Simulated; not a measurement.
# Pb2O7N2F2, r2SCAN: a self-consistent calculation at fixed positions

Program: an electronic-structure code (development build), plane waves with its own PAW datasets. The cell is strained, with displaced atoms. It was generated, and needn't be a real material.

## Input

Lengths are in Å, energies in eV and positions fractional. Keys for the starting density, mixing and convergence are left out.

```yaml
crystal:
  lattice:
    - [-4.942302, 0.09502, 0.071266]
    - [-0.06765, -0.015888, 4.781983]
    - [-0.172179, 7.436716, 2.36662]
  atoms:
    - { symbol: Pb, position: [0.990536, 0.116809, 0.761484] }
    - { symbol: Pb, position: [0.006949, 0.879326, 0.242298] }
    - { symbol: O, position: [0.493561, 0.265693, 0.769797] }
    - { symbol: O, position: [0.504643, 0.038036, 0.234626] }
    - { symbol: O, position: [0.293233, 0.677999, 0.626516] }
    - { symbol: O, position: [0.707178, 0.312654, 0.360951] }
    - { symbol: O, position: [0.705111, 0.675422, 0.616721] }
    - { symbol: O, position: [0.286841, 0.307254, 0.381209] }
    - { symbol: "N", position: [0.49122, 0.546319, 0.684425] }
    - { symbol: "N", position: [0.508259, 0.211798, 0.325418] }
    - { symbol: F, position: [0.753772, 0.790925, 0.000859] }
    - { symbol: F, position: [0.246472, 0.752174, 0.003266] }
    - { symbol: O, position: [0.005418, 0.298632, 0.993253] }
kpoints:
  mp_grid: { grid: [4, 4, 3], shift: [0.5, 0.0, 0.0] }
magnetization:
  spin_polarized: false
scf:
  occupations: { method: cold, width: 0.044 }
  lower_state_search: "off"
hamiltonian:
  pseudopotentials: { kind: paw }
  xc: r2scan
basis:
  ecutwfc: 500
```

## Result

- Free energy: -30194.5519 eV per cell, -2322.6578 eV per atom (its zero depends on the PAW datasets)
- Energy extrapolated to zero smearing: -30194.5514 eV per cell
- Valence electrons: 94
- k-points at the start of the run: 24
- Spin: not polarised

Electrons near each atom are the smooth valence density's integral over a sphere (radii in Å: Pb 1.40, O 0.95, N 1.02, F 0.96). The spheres may overlap, only waves up to 11 Å⁻¹ are summed, and the values aren't ionic charges.

| Atom | Electrons |
|---|---|
| Pb 1 | 11.75 |
| Pb 2 | 11.75 |
| O 3 | 5.87 |
| O 4 | 6.01 |
| O 5 | 6.15 |
| O 6 | 6.13 |
| O 7 | 5.99 |
| O 8 | 5.93 |
| N 9 | 6.84 |
| N 10 | 6.93 |
| F 11 | 6.63 |
| F 12 | 6.60 |
| O 13 | 5.37 |

Long-wave Fourier components of the smooth valence density, as its integral over the cell times exp(-iG·r), in electrons:

| h k l | d, Å | Re | Im |
|---|---|---|---|
| 0 0 1 | 7.441 | 2.14 | -0.23 |
| 1 0 0 | 4.938 | 2.56 | -0.16 |
| 0 1 0 | 4.561 | 8.22 | -1.80 |
| 0 1 1 | 4.542 | 8.62 | -2.36 |
| 1 0 1 | 4.188 | 12.5 | 0.16 |
| 1 0 -1 | 4.044 | 11.8 | 0.14 |
| 0 0 2 | 3.720 | -14.5 | 1.02 |
| 0 1 -1 | 3.455 | 8.17 | 16.1 |
| 0 1 2 | 3.429 | 8.90 | 17.2 |
| 1 1 1 | 3.409 | 11.0 | 5.17 |
| 1 1 0 | 3.377 | 11.4 | 5.44 |
| 1 -1 0 | 3.325 | 10.2 | -2.02 |
| 1 -1 -1 | 3.280 | 11.2 | -3.05 |
| 1 0 2 | 3.027 | 1.60 | -0.25 |

This state isn't known to be the ground state.
